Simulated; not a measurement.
# B2Ru3La, PBE: a self-consistent calculation at fixed positions

Program: an electronic-structure code (development build), plane waves with its own PAW datasets. The cell is disordered. It was generated, and needn't be a real material.

## Input

Lengths are in Å, energies in eV and positions fractional. Keys for the starting density, mixing and convergence are left out.

```yaml
crystal:
  lattice:
    - [4.461065, -0.492735, -0.656337]
    - [0.444149, 4.508366, 1.715263]
    - [-0.646592, -0.263911, 4.438452]
  atoms:
    - { symbol: B, position: [0.814567, 0.123755, 0.672931] }
    - { symbol: B, position: [0.033977, 0.846617, 0.62542] }
    - { symbol: Ru, position: [0.89224, 0.161151, 0.159182] }
    - { symbol: Ru, position: [0.806889, 0.693039, 0.992011] }
    - { symbol: Ru, position: [0.339546, 0.201516, 0.678095] }
    - { symbol: La, position: [0.418468, 0.790549, 0.34618] }
kpoints:
  mp_grid: { grid: [4, 4, 4], shift: [0.5, 0.0, 0.5] }
magnetization:
  spin_polarized: false
scf:
  occupations: { method: fermi_dirac }
  lower_state_search: "off"
hamiltonian:
  pseudopotentials: { kind: paw }
  xc: pbe
basis:
  ecutwfc: 420
```

## Result

- Free energy: -24195.3282 eV per cell, -4032.5547 eV per atom (its zero depends on the PAW datasets)
- Energy extrapolated to zero smearing: -24195.2372 eV per cell
- Valence electrons: 65
- k-points at the start of the run: 32
- Spin: not polarised

Electrons near each atom are the smooth valence density's integral over a sphere (radii in Å: B 1.15, Ru 1.40, La 1.40). The spheres may overlap, only waves up to 11 Å⁻¹ are summed, and the values aren't ionic charges.

| Atom | Electrons |
|---|---|
| B 1 | 3.04 |
| B 2 | 3.08 |
| Ru 3 | 15.49 |
| Ru 4 | 15.44 |
| Ru 5 | 15.27 |
| La 6 | 8.62 |

Long-wave Fourier components of the smooth valence density, as the integral over the cell of the density times exp(-iG·r), in electrons:

| h k l | d, Å | Re | Im |
|---|---|---|---|
| 0 1 0 | 4.647 | 10.8 | -4.03 |
| 1 0 0 | 4.356 | 4.48 | 7.10 |
| 0 0 1 | 4.148 | 7.46 | -0.67 |
| 0 1 1 | 3.632 | 1.12 | 5.12 |
| 1 0 -1 | 3.520 | 1.79 | 25.8 |
| 1 1 0 | 3.206 | -6.91 | -3.42 |
| 1 -1 -1 | 3.161 | -12.4 | -8.95 |
| 1 -1 0 | 3.151 | 9.88 | -1.18 |
| 0 1 -1 | 2.741 | -6.63 | 7.01 |
| 1 0 1 | 2.664 | 17.8 | 8.50 |
| 1 1 -1 | 2.549 | 5.21 | 12.0 |
| 1 1 1 | 2.525 | -8.83 | -14.5 |
| 0 2 0 | 2.323 | -16.8 | -14.3 |
| 0 2 1 | 2.318 | -3.65 | -8.63 |

This state isn't known to be the ground state.
